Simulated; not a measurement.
# Se4Al2, PBE: a self-consistent calculation at fixed positions

Program: an electronic-structure code (development build), plane waves with its own PAW datasets. The cell is a known structure type with other elements put in, at an estimated volume. It was generated, and needn't be a real material.

## Input

Lengths are in Å, energies in eV and positions fractional. Keys for the starting density, mixing and convergence are left out.

```yaml
crystal:
  lattice:
    - [0.0, 4.105846, 4.105846]
    - [4.105846, 0.0, 4.105846]
    - [4.105846, 4.105846, 0.0]
  atoms:
    - { symbol: Se, position: [0.625, 0.625, 0.625] }
    - { symbol: Se, position: [0.125, 0.625, 0.625] }
    - { symbol: Se, position: [0.625, 0.625, 0.125] }
    - { symbol: Se, position: [0.625, 0.125, 0.625] }
    - { symbol: Al, position: [0.0, 0.0, 0.0] }
    - { symbol: Al, position: [0.25, 0.25, 0.25] }
kpoints:
  mp_grid: { grid: [4, 4, 4], shift: [0.0, 0.0, 0.0] }
magnetization:
  spin_polarized: false
scf:
  occupations: { method: gaussian, width: 0.124 }
  lower_state_search: "off"
hamiltonian:
  pseudopotentials: { kind: paw }
  xc: pbe
basis:
  ecutwfc: 420
```

## Result

- Free energy: -22947.8394 eV per cell, -3824.6399 eV per atom (its zero depends on the PAW datasets)
- Energy extrapolated to zero smearing: -22947.8066 eV per cell
- Valence electrons: 70
- k-points at the start of the run: 8
- Spin: not polarised

Electrons near each atom are the smooth valence density's integral over a sphere (radii in Å: Se 1.40, Al 1.40). The spheres may overlap, only waves up to 11 Å⁻¹ are summed, and the values aren't ionic charges.

| Atom | Electrons |
|---|---|
| Se 1 | 14.78 |
| Se 2 | 14.78 |
| Se 3 | 14.78 |
| Se 4 | 14.78 |
| Al 5 | 1.57 |
| Al 6 | 1.57 |

Long-wave Fourier components of the smooth valence density, as its integral over the cell times exp(-iG·r), in electrons:

| h k l | d, Å | Re | Im |
|---|---|---|---|
| 0 0 1 | 4.741 | -17.5 | 17.5 |
| 0 1 0 | 4.741 | -17.5 | 17.5 |
| 1 0 0 | 4.741 | -17.5 | 17.5 |
| 1 1 1 | 4.741 | -17.5 | -17.5 |
| 0 1 -1 | 2.903 | 0.55 | 0.00 |
| 1 0 -1 | 2.903 | 0.55 | 0.00 |
| 1 1 2 | 2.903 | 0.55 | 0.00 |
| 1 2 1 | 2.903 | 0.55 | 0.00 |
| 1 -1 0 | 2.903 | 0.55 | 0.00 |
| 2 1 1 | 2.903 | 0.55 | 0.00 |
| 0 1 2 | 2.476 | 13.5 | 13.5 |
| 0 2 1 | 2.476 | 13.5 | 13.5 |
| 1 0 2 | 2.476 | 13.5 | 13.5 |
| 1 1 -1 | 2.476 | 13.5 | -13.5 |

This state isn't known to be the ground state.
